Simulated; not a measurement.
# Hg2B2La, a composed functional: a self-consistent calculation at fixed positions

Program: an electronic-structure code (development build), plane waves with its own PAW datasets. The cell is a known structure type with other elements put in, then strained and with its atoms displaced. It was generated, and needn't be a real material.

## Input

Lengths are in Å, energies in eV and positions fractional. Keys for the starting density, mixing and convergence are left out.

```yaml
crystal:
  lattice:
    - [0.008127, 4.188991, -0.009602]
    - [4.183516, 0.008127, -0.000835]
    - [2.096856, 2.110452, -5.145635]
  atoms:
    - { symbol: Hg, position: [0.76267, 0.236323, 0.497436] }
    - { symbol: Hg, position: [0.238608, 0.74146, 0.50027] }
    - { symbol: B, position: [0.370925, 0.378861, 0.238944] }
    - { symbol: B, position: [0.61811, 0.627715, 0.757536] }
    - { symbol: La, position: [0.008331, 0.00272, 0.001366] }
kpoints:
  mp_grid: { grid: [3, 3, 2], shift: [0, 0, 0] }
magnetization:
  spin_polarized: false
scf:
  occupations: { method: fermi_dirac }
hamiltonian:
  pseudopotentials: { kind: paw }
  xc:
    exchange: pbe
    correlation: pbe
    exx: [{ coeff: 0.247, omega: 0.69 }, { coeff: 0.039 }]
basis:
  ecutwfc: 420
```

## Result

The hybrid ran on the mesh above. Its free energy and density were then corrected to a 5×5×4 mesh, by adding the change that a PBE run showed between the two meshes.

- Free energy: -34196.0651 eV per cell, -6839.2130 eV per atom (its zero depends on the PAW datasets)
- Valence electrons: 57
- k-points at the start of the run: 10
- Spin: not polarised

Electrons near each atom are the smooth valence density's integral over a sphere (radii in Å: Hg 1.40, B 1.15, La 1.40). The spheres may overlap, only waves up to 11 Å⁻¹ are summed, and the values aren't ionic charges.

| Atom | Electrons |
|---|---|
| Hg 1 | 18.84 |
| Hg 2 | 18.83 |
| B 3 | 2.39 |
| B 4 | 2.39 |
| La 5 | 8.14 |

Long-wave Fourier components of the smooth valence density, as its integral over the cell times exp(-iG·r), in electrons:

| h k l | d, Å | Re | Im |
|---|---|---|---|
| 0 0 1 | 5.140 | -25.8 | -0.30 |
| 1 0 1 | 3.885 | 0.93 | -0.49 |
| 0 1 1 | 3.876 | 2.14 | -0.18 |
| 0 1 0 | 3.874 | 3.49 | -0.01 |
| 1 0 0 | 3.873 | 5.23 | -0.41 |
| 1 1 1 | 2.966 | -18.3 | -2.04 |
| 1 -1 0 | 2.954 | -18.2 | 1.83 |
| 1 0 2 | 2.658 | 5.69 | -0.13 |
| 0 1 2 | 2.651 | 5.13 | -0.04 |
| 0 1 -1 | 2.651 | 4.29 | -0.08 |
| 1 0 -1 | 2.646 | 2.54 | -0.08 |
| 1 1 2 | 2.573 | 24.6 | 1.50 |
| 0 0 2 | 2.570 | 22.5 | 0.21 |
| 1 1 0 | 2.565 | 24.3 | 1.22 |

This state isn't known to be the ground state.
